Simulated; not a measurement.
# La2Ru2O6, r2SCAN: a self-consistent calculation at fixed positions

Program: an electronic-structure code (development build), plane waves with its own PAW datasets. The cell is a known structure type with other elements put in, at an estimated volume. It was generated, and needn't be a real material.

## Input

Lengths are in Å, energies in eV and positions fractional. Keys for the starting density, mixing and convergence are left out.

```yaml
crystal:
  lattice:
    - [2.79673695, 1.61469732, 4.47921988]
    - [-2.79673695, 1.61469732, 4.47921988]
    - [0.0, -3.22939363, 4.47921988]
  atoms:
    - { symbol: La, position: [0.25, 0.25, 0.25] }
    - { symbol: La, position: [0.75, 0.75, 0.75] }
    - { symbol: Ru, position: [0.0, 0.0, 0.0] }
    - { symbol: Ru, position: [0.5, 0.5, 0.5] }
    - { symbol: O, position: [0.7968, 0.7032, 0.25] }
    - { symbol: O, position: [0.25, 0.7968, 0.7032] }
    - { symbol: O, position: [0.7032, 0.25, 0.7968] }
    - { symbol: O, position: [0.2032, 0.2968, 0.75] }
    - { symbol: O, position: [0.75, 0.2032, 0.2968] }
    - { symbol: O, position: [0.2968, 0.75, 0.2032] }
kpoints:
  mp_grid: { grid: [4, 4, 4], shift: [0.5, 0.5, 0.5] }
magnetization:
  spin_polarized: false
scf:
  occupations: { method: gaussian, width: 0.0116 }
  lower_state_search: "off"
hamiltonian:
  pseudopotentials: { kind: paw }
  xc: r2scan
basis:
  ecutwfc: 500
```

## Result

- Free energy: -27729.5252 eV per cell, -2772.9525 eV per atom (its zero depends on the PAW datasets)
- Energy extrapolated to zero smearing: -27729.5248 eV per cell
- Valence electrons: 90
- k-points at the start of the run: 10
- Spin: not polarised

Electrons near each atom are the smooth valence density's integral over a sphere (radii in Å: La 1.40, Ru 1.40, O 0.95). The spheres may overlap, only waves up to 11 Å⁻¹ are summed, and the values aren't ionic charges.

| Atom | Electrons |
|---|---|
| La 1 | 8.11 |
| La 2 | 8.11 |
| Ru 3 | 15.94 |
| Ru 4 | 15.94 |
| O 5 | 5.79 |
| O 6 | 5.79 |
| O 7 | 5.79 |
| O 8 | 5.79 |
| O 9 | 5.79 |
| O 10 | 5.79 |

Long-wave Fourier components of the smooth valence density, as the integral over the cell of the density times exp(-iG·r), in electrons:

| h k l | d, Å | Re | Im |
|---|---|---|---|
| 0 1 1 | 3.929 | 21.0 | 0.00 |
| 1 0 1 | 3.929 | 21.0 | 0.00 |
| 1 1 0 | 3.929 | 21.0 | 0.00 |
| 1 -1 0 | 2.797 | 15.6 | 0.00 |
| 0 1 -1 | 2.797 | 15.6 | 0.00 |
| 1 0 -1 | 2.797 | 15.6 | 0.00 |
| 1 1 2 | 2.760 | 16.7 | 0.00 |
| 1 2 1 | 2.760 | 16.7 | 0.00 |
| 2 1 1 | 2.760 | 16.7 | 0.00 |
| 0 1 2 | 2.372 | 8.53 | 0.00 |
| 0 2 1 | 2.372 | -8.53 | 0.00 |
| 1 0 2 | 2.372 | -8.53 | 0.00 |
| 2 0 1 | 2.372 | 8.53 | 0.00 |
| 1 2 0 | 2.372 | 8.53 | 0.00 |

This state isn't known to be the ground state.
